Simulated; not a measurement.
# Ba2Sb4P4, a composed functional: a self-consistent calculation at fixed positions

Program: an electronic-structure code (development build), plane waves with its own PAW datasets. The cell is a known structure type with other elements put in, at an estimated volume. It was generated, and needn't be a real material.

## Input

Lengths are in Å, energies in eV and positions fractional. Keys for the starting density, mixing and convergence are left out.

```yaml
crystal:
  lattice:
    - [2.096351, 3.630985, 0.0]
    - [-2.096351, 3.630985, 0.0]
    - [0.0, 0.0, 18.2392]
  atoms:
    - { symbol: Ba, position: [0.0, 0.0, 0.5] }
    - { symbol: Ba, position: [0.0, 0.0, 0.0] }
    - { symbol: Sb, position: [0.6667, 0.6666, 0.32753] }
    - { symbol: Sb, position: [0.3334, 0.3333, 0.82753] }
    - { symbol: Sb, position: [0.6667, 0.6666, 0.17247] }
    - { symbol: Sb, position: [0.3333, 0.3333, 0.67247] }
    - { symbol: P, position: [0.3333, 0.3334, 0.39116] }
    - { symbol: P, position: [0.6666, 0.6667, 0.89116] }
    - { symbol: P, position: [0.3333, 0.3334, 0.10884] }
    - { symbol: P, position: [0.6667, 0.6667, 0.60884] }
kpoints:
  mp_grid: { grid: [5, 5, 1], shift: [0.0, 0.0, 0.5] }
magnetization:
  spin_polarized: false
scf:
  occupations: { method: gaussian, width: 0.0508 }
  lower_state_search: "off"
hamiltonian:
  pseudopotentials: { kind: paw }
  xc:
    exchange: { pbe: { weight: 1.0, kappa: 0.723, mu: 0.2368 } }
    correlation: pbesol
basis:
  ecutwfc: 420
```

## Result

- Free energy: -41019.4648 eV per cell, -4101.9465 eV per atom (its zero depends on the PAW datasets)
- Energy extrapolated to zero smearing: -41019.4550 eV per cell
- Valence electrons: 100
- k-points at the start of the run: 9
- Spin: not polarised

Electrons near each atom are the smooth valence density's integral over a sphere (radii in Å: Ba 1.40, Sb 1.40, P 1.39). The spheres may overlap, only waves up to 11 Å⁻¹ are summed, and the values aren't ionic charges.

| Atom | Electrons |
|---|---|
| Ba 1 | 7.46 |
| Ba 2 | 7.46 |
| Sb 3 | 13.07 |
| Sb 4 | 13.07 |
| Sb 5 | 13.07 |
| Sb 6 | 13.07 |
| P 7 | 4.49 |
| P 8 | 4.49 |
| P 9 | 4.49 |
| P 10 | 4.49 |

Long-wave Fourier components of the smooth valence density, as its integral over the cell times exp(-iG·r), in electrons:

| h k l | d, Å | Re | Im |
|---|---|---|---|
| 0 0 2 | 9.120 | -10.3 | 0.00 |
| 0 0 4 | 4.560 | -17.1 | 0.00 |
| 0 1 0 | 3.631 | -16.2 | 0.00 |
| 1 0 0 | 3.631 | -16.2 | 0.00 |
| 1 1 0 | 3.631 | -16.2 | 0.00 |
| 0 1 1 | 3.561 | 25.3 | 0.01 |
| 0 1 -1 | 3.561 | -25.3 | -0.01 |
| 1 0 1 | 3.561 | 25.3 | 0.00 |
| 1 0 -1 | 3.561 | -25.3 | 0.01 |
| 1 1 1 | 3.561 | -25.3 | 0.00 |
| 1 1 -1 | 3.561 | 25.3 | 0.01 |
| 0 1 2 | 3.373 | 18.3 | 0.00 |
| 0 1 -2 | 3.373 | 18.3 | 0.00 |
| 1 0 2 | 3.373 | 18.3 | -0.01 |

This state isn't known to be the ground state.
